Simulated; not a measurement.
# SrPAsCu4, PBE: a self-consistent calculation at fixed positions

Program: an electronic-structure code (development build), plane waves with its own PAW datasets. The cell is a crystal's, with a point defect. It was generated, and needn't be a real material.

## Input

Lengths are in Å, energies in eV and positions fractional. Keys for the starting density, mixing and convergence are left out.

```yaml
crystal:
  lattice:
    - [1.999904, 3.462845, 1.2e-05]
    - [-1.999934, 3.462863, -1.3e-05]
    - [5.7e-05, -2.308571, 7.438546]
  atoms:
    - { symbol: Sr, position: [0.977274, 0.036566, 0.987327] }
    - { symbol: P, position: [0.250054, 0.233489, 0.752103] }
    - { symbol: As, position: [0.749227, 0.736521, 0.24425] }
    - { symbol: Cu, position: [0.120239, 0.152129, 0.438087] }
    - { symbol: Cu, position: [0.879626, 0.854901, 0.557369] }
    - { symbol: Cu, position: [0.476778, 0.397514, 0.31003] }
    - { symbol: Cu, position: [0.581548, 0.540755, 0.663173] }
kpoints:
  mp_grid: { grid: [5, 5, 3], shift: [0.5, 0.5, 0.5] }
magnetization:
  spin_polarized: false
scf:
  occupations: { method: fermi_dirac }
  lower_state_search: "off"
hamiltonian:
  pseudopotentials: { kind: paw }
  xc: pbe
basis:
  ecutwfc: 420
```

## Result

- Free energy: -35658.3482 eV per cell, -5094.0497 eV per atom (its zero depends on the PAW datasets)
- Energy extrapolated to zero smearing: -35658.3183 eV per cell
- Valence electrons: 106
- k-points at the start of the run: 38
- Spin: not polarised

Electrons near each atom are the smooth valence density's integral over a sphere (radii in Å: Sr 1.40, P 1.39, As 1.40, Cu 1.40). The spheres may overlap, only waves up to 11 Å⁻¹ are summed, and the values aren't ionic charges.

| Atom | Electrons |
|---|---|
| Sr 1 | 8.22 |
| P 2 | 4.75 |
| As 3 | 14.49 |
| Cu 4 | 18.94 |
| Cu 5 | 18.95 |
| Cu 6 | 19.05 |
| Cu 7 | 18.90 |

Long-wave Fourier components of the smooth valence density, as its integral over the cell times exp(-iG·r), in electrons:

| h k l | d, Å | Re | Im |
|---|---|---|---|
| 0 0 1 | 7.439 | -40.6 | -10.8 |
| 0 0 2 | 3.719 | -3.93 | -2.36 |
| 0 1 0 | 3.423 | -4.34 | 1.57 |
| 1 0 0 | 3.423 | -0.97 | 14.7 |
| 1 1 -1 | 3.422 | -8.87 | -7.87 |
| 0 1 -1 | 3.308 | 8.07 | 0.54 |
| 1 0 -1 | 3.308 | 0.14 | -4.91 |
| 1 1 0 | 3.307 | 10.3 | -1.32 |
| 1 0 1 | 2.943 | -6.91 | 0.58 |
| 0 1 1 | 2.943 | -8.09 | 0.96 |
| 1 1 -2 | 2.942 | -2.23 | -0.17 |
| 0 1 -2 | 2.736 | 6.04 | -9.30 |
| 1 0 -2 | 2.736 | 13.5 | -11.1 |
| 1 1 1 | 2.736 | 4.61 | 8.78 |

This state isn't known to be the ground state.
